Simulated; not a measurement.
# Au2Y2O4Pt, PBE: a self-consistent calculation at fixed positions

Program: an electronic-structure code (development build), plane waves with its own PAW datasets. The cell is a crystal's, with a point defect. It was generated, and needn't be a real material.

## Input

Lengths are in Å, energies in eV and positions fractional. Keys for the starting density, mixing and convergence are left out.

```yaml
crystal:
  lattice:
    - [1.861521, 3.153198, -0.022098]
    - [-1.82522, 3.132239, -0.038375]
    - [0.056271, -0.120704, 12.515829]
  atoms:
    - { symbol: Au, position: [0.337563, 0.340081, 0.250449] }
    - { symbol: Au, position: [0.685244, 0.658074, 0.747733] }
    - { symbol: "Y", position: [0.008585, 0.99306, 0.999477] }
    - { symbol: "Y", position: [0.011376, 0.99459, 0.49891] }
    - { symbol: O, position: [0.337167, 0.332107, 0.080824] }
    - { symbol: O, position: [0.652332, 0.684523, 0.582778] }
    - { symbol: O, position: [0.328321, 0.346036, 0.420937] }
    - { symbol: O, position: [0.661709, 0.655121, 0.920223] }
    - { symbol: Pt, position: [0.332963, 0.374868, 0.67739] }
kpoints:
  mp_grid: { grid: [6, 6, 2], shift: [0.5, 0.0, 0.0] }
magnetization:
  spin_polarized: true
scf:
  occupations: { method: fermi_dirac, width: 0.1084 }
hamiltonian:
  pseudopotentials: { kind: paw }
  xc: pbe
total_charge: 1
basis:
  ecutwfc: 420
```

## Result

- Free energy: -48801.8378 eV per cell, -5422.4264 eV per atom (its zero depends on the PAW datasets)
- Energy extrapolated to zero smearing: -48801.7388 eV per cell
- Valence electrons: 101
- k-points at the start of the run: 36
- Spin: collinear, with every site's spin moment under 0.01 μB

Electrons near each atom are the smooth valence density's integral over a sphere (radii in Å: Au 1.40, Y 1.40, O 0.95, Pt 1.40). The spheres may overlap, only waves up to 11 Å⁻¹ are summed, and the values aren't ionic charges.

| Atom | Electrons |
|---|---|
| Au 1 | 17.60 |
| Au 2 | 18.62 |
| Y 3 | 8.83 |
| Y 4 | 8.93 |
| O 5 | 5.63 |
| O 6 | 5.67 |
| O 7 | 5.64 |
| O 8 | 5.62 |
| Pt 9 | 17.70 |

Long-wave Fourier components of the smooth valence density, as its integral over the cell times exp(-iG·r), in electrons:

| h k l | d, Å | Re | Im |
|---|---|---|---|
| 0 0 1 | 12.514 | -7.93 | 15.6 |
| 0 0 2 | 6.257 | -13.6 | -12.9 |
| 0 0 3 | 4.171 | 14.3 | -2.81 |
| 1 0 0 | 3.196 | -15.5 | -10.3 |
| 0 1 0 | 3.164 | -19.5 | -7.59 |
| 1 1 0 | 3.142 | -12.6 | 11.6 |
| 0 0 4 | 3.128 | 24.7 | 12.0 |
| 1 0 -1 | 3.098 | 22.3 | 8.32 |
| 1 0 1 | 3.095 | -17.4 | 0.88 |
| 0 1 -1 | 3.080 | 23.6 | 9.89 |
| 1 1 -1 | 3.062 | -16.9 | -0.97 |
| 0 1 1 | 3.055 | -17.1 | -3.98 |
| 1 1 1 | 3.034 | 20.0 | -8.69 |
| 1 0 -2 | 2.848 | 25.2 | -0.74 |

This state isn't known to be the ground state.
